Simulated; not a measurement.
# O3Cu2Y, PBE: a self-consistent calculation at fixed positions

Program: an electronic-structure code (development build), plane waves with its own PAW datasets. The cell is a known structure type with other elements put in, then strained and with its atoms displaced. It was generated, and needn't be a real material.

## Input

Lengths are in Å, energies in eV and positions fractional. Keys for the starting density, mixing and convergence are left out.

```yaml
crystal:
  lattice:
    - [3.876978, -0.092165, 0.090503]
    - [2.074029, -5.74399, 0.013531]
    - [-0.080404, -0.019163, -3.308268]
  atoms:
    - { symbol: O, position: [0.492108, 0.99475, 0.975726] }
    - { symbol: Cu, position: [0.336593, 0.353593, 0.970293] }
    - { symbol: Cu, position: [0.631108, 0.680708, 0.038322] }
    - { symbol: O, position: [0.171132, 0.656588, 0.026166] }
    - { symbol: O, position: [0.794578, 0.355719, 0.005997] }
    - { symbol: "Y", position: [0.019646, 0.994125, 0.523982] }
kpoints:
  mp_grid: { grid: [5, 3, 5], shift: [0.5, 0.0, 0.5] }
magnetization:
  spin_polarized: false
scf:
  occupations: { method: fermi_dirac }
  lower_state_search: "off"
hamiltonian:
  pseudopotentials: { kind: paw }
  xc: pbe
basis:
  ecutwfc: 420
```

## Result

- Free energy: -18801.5159 eV per cell, -3133.5860 eV per atom (its zero depends on the PAW datasets)
- Energy extrapolated to zero smearing: -18801.4808 eV per cell
- Valence electrons: 67
- k-points at the start of the run: 38
- Spin: not polarised

Electrons near each atom are the smooth valence density's integral over a sphere (radii in Å: O 0.95, Cu 1.40, Y 1.40). The spheres may overlap, only waves up to 11 Å⁻¹ are summed, and the values aren't ionic charges.

| Atom | Electrons |
|---|---|
| O 1 | 5.72 |
| Cu 2 | 19.72 |
| Cu 3 | 19.77 |
| O 4 | 5.79 |
| O 5 | 5.74 |
| Y 6 | 8.80 |

Long-wave Fourier components of the smooth valence density, as its integral over the cell times exp(-iG·r), in electrons:

| h k l | d, Å | Re | Im |
|---|---|---|---|
| 0 1 0 | 5.693 | -10.4 | 2.67 |
| 1 1 0 | 3.719 | -5.00 | -0.56 |
| 1 0 0 | 3.612 | -13.6 | -2.53 |
| 0 0 1 | 3.305 | 37.8 | -0.15 |
| 0 1 1 | 2.875 | -14.2 | 3.26 |
| 0 2 0 | 2.846 | -6.47 | 3.72 |
| 0 1 -1 | 2.842 | -25.3 | -0.22 |
| 1 2 0 | 2.777 | 19.5 | -4.14 |
| 1 -1 0 | 2.647 | 19.0 | 3.68 |
| 1 1 -1 | 2.524 | -8.92 | 0.55 |
| 1 0 -1 | 2.500 | -24.5 | -1.59 |
| 1 1 1 | 2.421 | -17.7 | 0.40 |
| 1 0 1 | 2.381 | -15.7 | -0.51 |
| 0 2 1 | 2.171 | -17.7 | 5.18 |

This state isn't known to be the ground state.
